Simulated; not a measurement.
# Li8Al4Se, PBE: a self-consistent calculation at fixed positions

Program: an electronic-structure code (development build), plane waves with its own PAW datasets. The cell is a crystal's, with a point defect. It was generated, and needn't be a real material.

## Input

Lengths are in Å, energies in eV and positions fractional. Keys for the starting density, mixing and convergence are left out.

```yaml
crystal:
  lattice:
    - [-0.001553, 4.516596, -0.003377]
    - [-8.404825, -2.259443, 5.512126]
    - [1.626964, -0.004452, 5.326809]
  atoms:
    - { symbol: Li, position: [0.707929, 0.560234, 0.776507] }
    - { symbol: Li, position: [0.249459, 0.467325, 0.143312] }
    - { symbol: Al, position: [0.911036, 0.695583, 0.17062] }
    - { symbol: Al, position: [0.052307, 0.297063, 0.783517] }
    - { symbol: Li, position: [0.953634, 0.821265, 0.697368] }
    - { symbol: Li, position: [0.126685, 0.159322, 0.345457] }
    - { symbol: Li, position: [0.587871, 0.131166, 0.668434] }
    - { symbol: Se, position: [0.382669, 0.904663, 0.276557] }
    - { symbol: Al, position: [0.632927, 0.263009, 0.992054] }
    - { symbol: Al, position: [0.355397, 0.728665, 0.95125] }
    - { symbol: Li, position: [0.602761, 0.39607, 0.433416] }
    - { symbol: Li, position: [0.334981, 0.623519, 0.548705] }
    - { symbol: Li, position: [0.949236, 0.979433, 0.987175] }
kpoints:
  mp_grid: { grid: [4, 2, 4], shift: [0.0, 0.0, 0.5] }
magnetization:
  spin_polarized: false
scf:
  occupations: { method: fermi_dirac }
  lower_state_search: "off"
hamiltonian:
  pseudopotentials: { kind: paw }
  xc: pbe
basis:
  ecutwfc: 420
```

## Result

- Free energy: -9256.2191 eV per cell, -712.0169 eV per atom (its zero depends on the PAW datasets)
- Energy extrapolated to zero smearing: -9256.1471 eV per cell
- Valence electrons: 52
- k-points at the start of the run: 16
- Spin: not polarised

Electrons near each atom are the smooth valence density's integral over a sphere (radii in Å: Li 1.40, Al 1.40, Se 1.40). The spheres may overlap, only waves up to 11 Å⁻¹ are summed, and the values aren't ionic charges.

| Atom | Electrons |
|---|---|
| Li 1 | 2.65 |
| Li 2 | 2.64 |
| Al 3 | 2.09 |
| Al 4 | 2.13 |
| Li 5 | 2.74 |
| Li 6 | 2.52 |
| Li 7 | 2.64 |
| Se 8 | 14.86 |
| Al 9 | 2.12 |
| Al 10 | 2.12 |
| Li 11 | 2.61 |
| Li 12 | 2.65 |
| Li 13 | 2.61 |

Long-wave Fourier components of the smooth valence density, as its integral over the cell times exp(-iG·r), in electrons:

| h k l | d, Å | Re | Im |
|---|---|---|---|
| 0 1 0 | 9.649 | 8.27 | 7.77 |
| 0 1 1 | 5.356 | 5.33 | -9.78 |
| 0 0 1 | 5.347 | -1.00 | -10.1 |
| 0 2 0 | 4.824 | 3.14 | 9.62 |
| 1 0 0 | 4.398 | -8.57 | -8.37 |
| 1 -1 0 | 4.397 | -9.13 | -2.74 |
| 0 2 1 | 4.217 | 12.9 | -5.90 |
| 0 1 -1 | 4.204 | -5.46 | 9.45 |
| 1 1 0 | 3.697 | 2.19 | -8.58 |
| 1 -2 0 | 3.696 | -10.4 | 3.54 |
| 1 -1 -1 | 3.511 | 2.16 | -8.24 |
| 1 0 1 | 3.505 | -7.59 | 9.75 |
| 1 -2 -1 | 3.301 | -7.09 | -9.68 |
| 1 0 -1 | 3.297 | 16.6 | -5.89 |

This state isn't known to be the ground state.
